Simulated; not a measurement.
# SeTb, PBE: a self-consistent calculation at fixed positions

Program: an electronic-structure code (development build), plane waves with its own PAW datasets. The cell is a known structure type with other elements put in, then strained and with its atoms displaced. It was generated, and needn't be a real material.

## Input

Lengths are in Å, energies in eV and positions fractional. Keys for the starting density, mixing and convergence are left out.

```yaml
crystal:
  lattice:
    - [0.000708, 2.938028, 2.929449]
    - [2.940131, 0.016947, 2.91321]
    - [2.921752, 2.90341, 0.035326]
  atoms:
    - { symbol: Se, position: [0.634837, 0.357412, 0.447363] }
    - { symbol: Tb, position: [0.969987, 0.031133, 0.961078] }
kpoints:
  mp_grid: { grid: [5, 5, 5], shift: [0.5, 0.5, 0.0] }
magnetization:
  spin_polarized: false
scf:
  occupations: { method: fermi_dirac }
  lower_state_search: "off"
hamiltonian:
  pseudopotentials: { kind: paw }
  xc: pbe
basis:
  ecutwfc: 420
```

## Result

- Free energy: -15410.4831 eV per cell, -7705.2415 eV per atom (its zero depends on the PAW datasets)
- Energy extrapolated to zero smearing: -15410.0864 eV per cell
- Valence electrons: 35
- k-points at the start of the run: 63
- Spin: not polarised

Electrons near each atom are the smooth valence density's integral over a sphere (radii in Å: Se 1.40, Tb 1.40). The spheres may overlap, only waves up to 11 Å⁻¹ are summed, and the values aren't ionic charges.

| Atom | Electrons |
|---|---|
| Se 1 | 15.38 |
| Tb 2 | 17.12 |

Long-wave Fourier components of the smooth valence density, as its integral over the cell times exp(-iG·r), in electrons:

| h k l | d, Å | Re | Im |
|---|---|---|---|
| 1 1 1 | 3.387 | 1.42 | -1.38 |
| 1 0 0 | 3.386 | 4.73 | 11.3 |
| 0 1 0 | 3.360 | 5.13 | -11.7 |
| 0 0 1 | 3.332 | 1.18 | -0.75 |
| 0 1 1 | 2.930 | 15.1 | 10.7 |
| 1 0 1 | 2.912 | 19.7 | -0.51 |
| 1 1 0 | 2.903 | 22.1 | 0.44 |
| 2 1 1 | 2.075 | 14.6 | -0.27 |
| 1 -1 0 | 2.072 | 6.14 | -4.87 |
| 1 2 1 | 2.069 | 10.4 | 8.02 |
| 1 1 2 | 2.059 | 13.1 | 8.90 |
| 1 0 -1 | 2.056 | 11.1 | -7.82 |
| 0 1 -1 | 2.038 | 13.9 | 0.85 |
| 0 2 1 | 1.768 | 10.0 | -6.69 |

This state isn't known to be the ground state.
